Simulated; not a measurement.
# Zn2CrCuS4, r2SCAN +U: a self-consistent calculation at fixed positions

Program: an electronic-structure code (development build), plane waves with its own PAW datasets. The cell is a known structure type with other elements put in, at an estimated volume. It was generated, and needn't be a real material.

## Input

Lengths are in Å, energies in eV and positions fractional. Keys for the starting density, mixing and convergence are left out.

```yaml
crystal:
  lattice:
    - [0.0, 5.36060043, 0.0]
    - [5.36060043, 0.0, 0.0]
    - [2.68030021, 2.68030021, -5.29167701]
  atoms:
    - { symbol: Zn, position: [0.75, 0.25, 0.5] }
    - { symbol: Zn, position: [0.25, 0.75, 0.5] }
    - { symbol: Cr, position: [0.0, 0.0, 0.0], spin: 3.0 }
    - { symbol: Cu, position: [0.5, 0.5, 0.0], spin: 1.0 }
    - { symbol: S, position: [0.62745, 0.62745, 0.25288] }
    - { symbol: S, position: [0.37255, 0.88033, 0.74712] }
    - { symbol: S, position: [0.11967, 0.11967, 0.25288] }
    - { symbol: S, position: [0.88033, 0.37255, 0.74712] }
kpoints:
  mp_grid: { grid: [4, 4, 4], shift: [0.0, 0.0, 0.0] }
magnetization:
  spin_polarized: true
scf:
  occupations: { method: fermi_dirac }
hamiltonian:
  pseudopotentials: { kind: paw }
  xc: r2scan
  hubbard:
    projectors: all-electron-ortho-atomic
    sites: [{ species: Cr, l: d, u_eff: 2.84 }]
basis:
  ecutwfc: 500
```

## Result

- Free energy: -20292.8080 eV per cell, -2536.6010 eV per atom (its zero depends on the PAW datasets)
- Energy extrapolated to zero smearing: -20292.7746 eV per cell
- Valence electrons: 81
- k-points at the start of the run: 36 (the crystal's symmetry wasn't imposed)
- Spin: collinear
- Total spin moment of the cell: about 3.0 μB

Electrons near each atom are the smooth valence density's integral over a sphere (radii in Å: Zn 1.40, Cr 1.40, Cu 1.40, S 1.32). The spheres may overlap, only waves up to 11 Å⁻¹ are summed, and the values aren't ionic charges. The spin moments are the program's own, from other spheres that don't overlap.

| Atom | Electrons | Spin moment, μB |
|---|---|---|
| Zn 1 | 11.57 | 0.00 |
| Zn 2 | 11.57 | 0.00 |
| Cr 3 | 13.41 | 3.11 |
| Cu 4 | 18.63 | -0.21 |
| S 5 | 5.51 | -0.11 |
| S 6 | 5.51 | -0.11 |
| S 7 | 5.51 | -0.11 |
| S 8 | 5.52 | -0.09 |

Eigenvalues of the Hubbard occupation matrices (spin up; spin down):

- Cr 3 3d: 0.46 0.79 0.91 0.98 0.98; 0.05 0.06 0.12 0.13 0.15

Long-wave Fourier components of the smooth valence density, as its integral over the cell times exp(-iG·r), in electrons:

| h k l | d, Å | Re | Im |
|---|---|---|---|
| 0 0 1 | 5.292 | 7.99 | 0.01 |
| 0 1 0 | 4.782 | -5.01 | 0.00 |
| 1 0 0 | 4.782 | -4.97 | -0.02 |
| 0 1 1 | 4.782 | -4.97 | 0.02 |
| 1 0 1 | 4.782 | -5.01 | 0.00 |
| 1 1 1 | 3.791 | 7.75 | 0.00 |
| 1 -1 0 | 3.791 | 7.78 | -0.03 |
| 1 1 0 | 3.082 | 41.2 | -11.1 |
| 1 -1 1 | 3.082 | 41.2 | -11.1 |
| 1 -1 -1 | 3.082 | 41.3 | 11.1 |
| 1 1 2 | 3.082 | 41.2 | 11.1 |
| 0 1 -1 | 2.947 | -5.45 | 0.00 |
| 1 0 -1 | 2.947 | -5.39 | -0.03 |
| 0 1 2 | 2.947 | -5.39 | 0.03 |

This state isn't known to be the ground state.
